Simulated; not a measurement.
# BeSe, r2SCAN with spin-orbit coupling: a self-consistent calculation at fixed positions

Program: an electronic-structure code (development build), plane waves with its own PAW datasets. The cell is strained, with displaced atoms. It was generated, and needn't be a real material.

## Input

Lengths are in Å, energies in eV and positions fractional. Keys for the starting density, mixing and convergence are left out.

```yaml
crystal:
  lattice:
    - [0.035968, 2.64204, 2.609491]
    - [2.574326, 0.018327, 2.627132]
    - [2.577944, 2.663299, 0.014709]
  atoms:
    - { symbol: Be, position: [0.980874, 0.969817, 0.00177] }
    - { symbol: Se, position: [0.307334, 0.219059, 0.194726] }
kpoints:
  mp_grid: { grid: [6, 6, 6], shift: [0.5, 0.0, 0.0] }
magnetization:
  noncollinear: true
  spin_orbit: true
scf:
  occupations: { method: fermi_dirac }
hamiltonian:
  pseudopotentials: { kind: paw_fr }
  xc: r2scan
basis:
  ecutwfc: 500
```

## Result

- Free energy: -5569.7616 eV per cell, -2784.8808 eV per atom (its zero depends on the PAW datasets)
- Energy extrapolated to zero smearing: -5569.7616 eV per cell
- Valence electrons: 18
- k-points at the start of the run: 108
- Spin: spinor wavefunctions, with every site's spin moment under 0.01 μB

Electrons near each atom are the smooth valence density's integral over a sphere (radii in Å: Be 1.31, Se 1.40). The spheres may overlap, only waves up to 11 Å⁻¹ are summed, and the values aren't ionic charges.

| Atom | Electrons |
|---|---|
| Be 1 | 2.11 |
| Se 2 | 15.34 |

Long-wave Fourier components of the smooth valence density, as the integral over the cell of the density times exp(-iG·r), in electrons:

| h k l | d, Å | Re | Im |
|---|---|---|---|
| 1 1 1 | 3.033 | -1.48 | 11.0 |
| 0 0 1 | 3.010 | 4.25 | -10.3 |
| 0 1 0 | 3.005 | 2.63 | -10.7 |
| 1 0 0 | 2.977 | -3.37 | -10.1 |
| 1 0 1 | 2.643 | -9.67 | 0.19 |
| 1 1 0 | 2.611 | -9.46 | 1.76 |
| 0 1 1 | 2.558 | -8.04 | -4.98 |
| 0 1 -1 | 1.859 | 7.13 | -1.08 |
| 2 1 1 | 1.856 | 7.00 | -1.26 |
| 1 1 2 | 1.852 | 6.23 | 3.62 |
| 1 2 1 | 1.839 | 6.62 | 2.62 |
| 1 -1 0 | 1.824 | 5.90 | -3.67 |
| 1 0 -1 | 1.816 | 5.29 | -4.51 |
| 2 1 2 | 1.595 | 0.89 | -5.93 |

This state isn't known to be the ground state.
